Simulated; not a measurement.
# As2Br6, a composed functional: a self-consistent calculation at fixed positions

Program: an electronic-structure code (development build), plane waves with its own PAW datasets. The cell is a known structure type with other elements put in, then strained and with its atoms displaced. It was generated, and needn't be a real material.

## Input

Lengths are in Å, energies in eV and positions fractional. Keys for the starting density, mixing and convergence are left out.

```yaml
crystal:
  lattice:
    - [2.675812, 4.625399, 0.165522]
    - [-2.732305, 4.658015, -0.001624]
    - [0.297564, 0.168459, 9.760322]
  atoms:
    - { symbol: As, position: [0.309979, 0.339401, 0.22777] }
    - { symbol: As, position: [0.702561, 0.666859, 0.739299] }
    - { symbol: Br, position: [0.015964, 0.989505, 0.238324] }
    - { symbol: Br, position: [0.009493, 0.005564, 0.765541] }
    - { symbol: Br, position: [0.311635, 0.34501, 0.607531] }
    - { symbol: Br, position: [0.669789, 0.670723, 0.095569] }
    - { symbol: Br, position: [0.350317, 0.307041, 0.922868] }
    - { symbol: Br, position: [0.714283, 0.644745, 0.422689] }
kpoints:
  mp_grid: { grid: [2, 2, 1], shift: [0, 0, 0] }
magnetization:
  spin_polarized: false
scf:
  occupations: { method: fermi_dirac }
hamiltonian:
  pseudopotentials: { kind: paw }
  xc: { preset: r2scan0, exx: 0.07 }
basis:
  ecutwfc: 500
```

## Result

The hybrid ran on the mesh above. Its free energy and density were then corrected to a 4×4×2 mesh, by adding the change that an r2SCAN run showed between the two meshes.

- Free energy: -26481.8230 eV per cell, -3310.2279 eV per atom (its zero depends on the PAW datasets)
- Valence electrons: 72
- k-points at the start of the run: 4
- Spin: not polarised

Electrons near each atom are the smooth valence density's integral over a sphere (radii in Å: As 1.40, Br 1.40). The spheres may overlap, only waves up to 11 Å⁻¹ are summed, and the values aren't ionic charges.

| Atom | Electrons |
|---|---|
| As 1 | 13.15 |
| As 2 | 13.13 |
| Br 3 | 5.89 |
| Br 4 | 5.90 |
| Br 5 | 5.92 |
| Br 6 | 5.91 |
| Br 7 | 5.91 |
| Br 8 | 5.89 |

Long-wave Fourier components of the smooth valence density, as the integral over the cell of the density times exp(-iG·r), in electrons:

| h k l | d, Å | Re | Im |
|---|---|---|---|
| 0 0 1 | 9.742 | 2.41 | 0.47 |
| 0 0 2 | 4.871 | -24.9 | -6.10 |
| 0 1 0 | 4.695 | -12.5 | -0.05 |
| 1 0 0 | 4.640 | -6.36 | 0.10 |
| 1 1 0 | 4.639 | -16.6 | 0.52 |
| 1 0 1 | 4.309 | -15.1 | -2.65 |
| 0 1 -1 | 4.290 | 12.8 | -3.30 |
| 1 1 1 | 4.247 | 10.8 | 1.07 |
| 0 1 1 | 4.172 | -9.79 | -2.22 |
| 1 1 -1 | 4.132 | -9.64 | 3.30 |
| 1 0 -1 | 4.078 | 12.0 | -3.09 |
| 1 0 2 | 3.485 | -4.90 | 2.97 |
| 0 1 -2 | 3.442 | 1.52 | -3.56 |
| 1 1 2 | 3.421 | 4.11 | 2.69 |

This state isn't known to be the ground state.
